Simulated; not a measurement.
# In2F2P4, r2SCAN: a self-consistent calculation at fixed positions

Program: an electronic-structure code (development build), plane waves with its own PAW datasets. The cell is a known structure type with other elements put in, then strained and with its atoms displaced. It was generated, and needn't be a real material.

## Input

Lengths are in Å, energies in eV and positions fractional. Keys for the starting density, mixing and convergence are left out.

```yaml
crystal:
  lattice:
    - [0.014994, 5.774704, 0.02861]
    - [5.705185, 0.014994, -0.003873]
    - [2.863723, 2.868011, -5.222928]
  atoms:
    - { symbol: In, position: [0.527208, 0.504355, 0.998942] }
    - { symbol: In, position: [0.251276, 0.753537, 0.490431] }
    - { symbol: F, position: [0.030584, 0.987366, 0.992273] }
    - { symbol: F, position: [0.773902, 0.249264, 0.493321] }
    - { symbol: P, position: [0.390939, 0.432949, 0.753889] }
    - { symbol: P, position: [0.586524, 0.122639, 0.258557] }
    - { symbol: P, position: [0.895932, 0.829891, 0.732023] }
    - { symbol: P, position: [0.127828, 0.604607, 0.252738] }
kpoints:
  mp_grid: { grid: [4, 4, 4], shift: [0.0, 0.5, 0.0] }
magnetization:
  spin_polarized: false
scf:
  occupations: { method: fermi_dirac }
  lower_state_search: "off"
hamiltonian:
  pseudopotentials: { kind: paw }
  xc: r2scan
basis:
  ecutwfc: 500
```

## Result

- Free energy: -15868.4667 eV per cell, -1983.5583 eV per atom (its zero depends on the PAW datasets)
- Energy extrapolated to zero smearing: -15868.3857 eV per cell
- Valence electrons: 60
- k-points at the start of the run: 32
- Spin: not polarised

Electrons near each atom are the smooth valence density's integral over a sphere (radii in Å: In 1.40, F 0.96, P 1.39). The spheres may overlap, only waves up to 11 Å⁻¹ are summed, and the values aren't ionic charges.

| Atom | Electrons |
|---|---|
| In 1 | 12.15 |
| In 2 | 12.15 |
| F 3 | 6.56 |
| F 4 | 6.57 |
| P 5 | 4.37 |
| P 6 | 4.45 |
| P 7 | 4.55 |
| P 8 | 4.14 |

Long-wave Fourier components of the smooth valence density, as its integral over the cell times exp(-iG·r), in electrons:

| h k l | d, Å | Re | Im |
|---|---|---|---|
| 0 0 1 | 5.235 | -0.50 | -0.48 |
| 1 0 0 | 5.078 | -3.53 | -4.19 |
| 1 0 1 | 5.035 | -5.81 | 5.00 |
| 0 1 1 | 5.013 | -6.10 | -4.44 |
| 0 1 0 | 5.007 | -5.25 | 5.92 |
| 1 1 1 | 4.069 | 0.20 | -0.43 |
| 1 -1 0 | 4.048 | -0.40 | -2.81 |
| 1 1 0 | 3.222 | 27.0 | 4.30 |
| 1 -1 -1 | 3.215 | 26.7 | -11.7 |
| 1 1 2 | 3.203 | 27.3 | -8.46 |
| 1 -1 1 | 3.190 | 27.0 | 5.15 |
| 1 0 -1 | 3.000 | -2.50 | 1.73 |
| 0 1 2 | 2.979 | -1.21 | 2.44 |
| 0 1 -1 | 2.975 | -1.68 | -1.18 |

This state isn't known to be the ground state.
